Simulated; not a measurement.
# AgNMn3, a composed functional: a self-consistent calculation at fixed positions

Program: an electronic-structure code (development build), plane waves with its own PAW datasets. The cell is strained, with displaced atoms. It was generated, and needn't be a real material.

## Input

Lengths are in Å, energies in eV and positions fractional. Keys for the starting density, mixing and convergence are left out.

```yaml
crystal:
  lattice:
    - [4.034195, -0.024805, -0.052438]
    - [-0.024805, 3.970727, -0.031201]
    - [-0.052438, -0.031201, 4.074014]
  atoms:
    - { symbol: Ag, position: [0.96485, 0.029379, 0.020267] }
    - { symbol: "N", position: [0.443427, 0.454194, 0.518423] }
    - { symbol: Mn, position: [0.004568, 0.507124, 0.45833], spin: 4.5 }
    - { symbol: Mn, position: [0.498551, 0.024542, 0.494059], spin: 4.5 }
    - { symbol: Mn, position: [0.498286, 0.551184, 0.012032], spin: 4.5 }
kpoints:
  mp_grid: { grid: [3, 3, 3], shift: [0, 0, 0] }
magnetization:
  spin_polarized: true
scf:
  occupations: { method: methfessel_paxton, width: 0.015 }
hamiltonian:
  pseudopotentials: { kind: paw }
  xc: { exchange: pbesol, correlation: pbesol, exx: { coeff: 0.095 } }
basis:
  ecutwfc: 420
```

## Result

The hybrid ran on the mesh above. Its free energy and density were then corrected to a 5×5×5 mesh, by adding the change that a PBEsol run showed between the two meshes.

- Free energy: -19523.9915 eV per cell, -3904.7983 eV per atom (its zero depends on the PAW datasets)
- Valence electrons: 69
- k-points at the start of the run: 14
- Spin: collinear
- Total spin moment of the cell: about 4.0 μB

Electrons near each atom are the smooth valence density's integral over a sphere (radii in Å: Ag 1.40, N 1.02, Mn 1.40). The spheres may overlap, only waves up to 11 Å⁻¹ are summed, and the values aren't ionic charges. The spin moments are the program's own, from other spheres that don't overlap.

| Atom | Electrons | Spin moment, μB |
|---|---|---|
| Ag 1 | 18.29 | 0.04 |
| N 2 | 5.20 | -0.04 |
| Mn 3 | 14.82 | 2.92 |
| Mn 4 | 14.98 | -2.73 |
| Mn 5 | 14.48 | 3.32 |

Long-wave Fourier components of the smooth valence density, as its integral over the cell times exp(-iG·r), in electrons:

| h k l | d, Å | Re | Im |
|---|---|---|---|
| 0 0 1 | 4.073 | -0.71 | -5.95 |
| 1 0 0 | 4.033 | -1.10 | 1.31 |
| 0 1 0 | 3.970 | -0.59 | -1.41 |
| 1 0 -1 | 2.904 | 4.80 | 7.51 |
| 0 1 -1 | 2.865 | 5.08 | 1.98 |
| 1 -1 0 | 2.847 | 3.89 | 6.50 |
| 1 0 1 | 2.829 | 5.42 | 0.72 |
| 0 1 1 | 2.821 | 5.25 | 4.05 |
| 1 1 0 | 2.812 | 4.22 | 1.55 |
| 1 1 -1 | 2.346 | 33.2 | -6.67 |
| 1 -1 -1 | 2.341 | 31.0 | 7.04 |
| 1 -1 1 | 2.326 | 32.0 | 9.14 |
| 1 1 1 | 2.283 | 32.1 | -4.73 |
| 0 0 2 | 2.036 | 32.2 | 0.60 |

This state isn't known to be the ground state.
